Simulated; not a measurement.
# F6P2Ag2, r2SCAN with spin-orbit coupling: a self-consistent calculation at fixed positions

Program: an electronic-structure code (development build), plane waves with its own PAW datasets. The cell is a known structure type with other elements put in, at an estimated volume. It was generated, and needn't be a real material.

## Input

Lengths are in Å, energies in eV and positions fractional. Keys for the starting density, mixing and convergence are left out.

```yaml
crystal:
  lattice:
    - [5.02913, 3.139505, 0.0]
    - [5.02913, -3.139505, 0.0]
    - [1.408489, -3.139505, -4.833501]
  atoms:
    - { symbol: F, position: [0.1818, 0.1349, 0.0469] }
    - { symbol: F, position: [0.8182, 0.8651, 0.9531] }
    - { symbol: P, position: [0.3455, 0.937, 0.4085] }
    - { symbol: P, position: [0.6545, 0.063, 0.5915] }
    - { symbol: F, position: [0.279, 0.221, 0.5] }
    - { symbol: F, position: [0.721, 0.779, 0.5] }
    - { symbol: F, position: [0.2905, 0.6485, 0.642] }
    - { symbol: F, position: [0.7095, 0.3515, 0.358] }
    - { symbol: Ag, position: [0.2715, 0.7285, 0.0] }
    - { symbol: Ag, position: [0.7285, 0.2715, 0.0] }
kpoints:
  mp_grid: { grid: [4, 4, 4], shift: [0.0, 0.0, 0.0] }
magnetization:
  noncollinear: true
  spin_orbit: true
scf:
  occupations: { method: fermi_dirac }
hamiltonian:
  pseudopotentials: { kind: paw_fr }
  xc: r2scan
basis:
  ecutwfc: 500
```

## Result

- Free energy: -21557.7675 eV per cell, -2155.7768 eV per atom (its zero depends on the PAW datasets)
- Energy extrapolated to zero smearing: -21557.6937 eV per cell
- Valence electrons: 90
- k-points at the start of the run: 64 (the crystal's symmetry wasn't imposed)
- Spin: spinor wavefunctions, with every site's spin moment under 0.01 μB

Electrons near each atom are the smooth valence density's integral over a sphere (radii in Å: F 0.96, P 1.39, Ag 1.40). The spheres may overlap, only waves up to 11 Å⁻¹ are summed, and the values aren't ionic charges.

| Atom | Electrons |
|---|---|
| F 1 | 6.74 |
| F 2 | 6.74 |
| P 3 | 5.38 |
| P 4 | 5.38 |
| F 5 | 6.74 |
| F 6 | 6.74 |
| F 7 | 6.73 |
| F 8 | 6.73 |
| Ag 9 | 17.90 |
| Ag 10 | 17.90 |

Long-wave Fourier components of the smooth valence density, as its integral over the cell times exp(-iG·r), in electrons:

| h k l | d, Å | Re | Im |
|---|---|---|---|
| 0 1 1 | 4.951 | -8.07 | 0.00 |
| 1 0 0 | 4.951 | -8.07 | 0.00 |
| 0 0 1 | 4.833 | 18.2 | 0.00 |
| 1 1 0 | 4.828 | 24.6 | 0.00 |
| 0 1 0 | 4.353 | 3.85 | 0.00 |
| 1 0 -1 | 4.353 | 3.85 | 0.00 |
| 1 1 1 | 4.025 | 21.5 | 0.00 |
| 1 -1 -1 | 3.139 | -9.97 | 0.00 |
| 1 1 -1 | 3.020 | 34.1 | 0.00 |
| 0 1 2 | 2.956 | 9.89 | 0.00 |
| 1 0 1 | 2.956 | 9.89 | 0.00 |
| 1 2 1 | 2.954 | -13.0 | 0.00 |
| 2 1 0 | 2.954 | -13.0 | 0.00 |
| 1 -1 0 | 2.633 | -11.2 | 0.00 |

A later search on this cell and these settings reached a state 9.2 meV per atom lower, so the state above isn't the ground state.
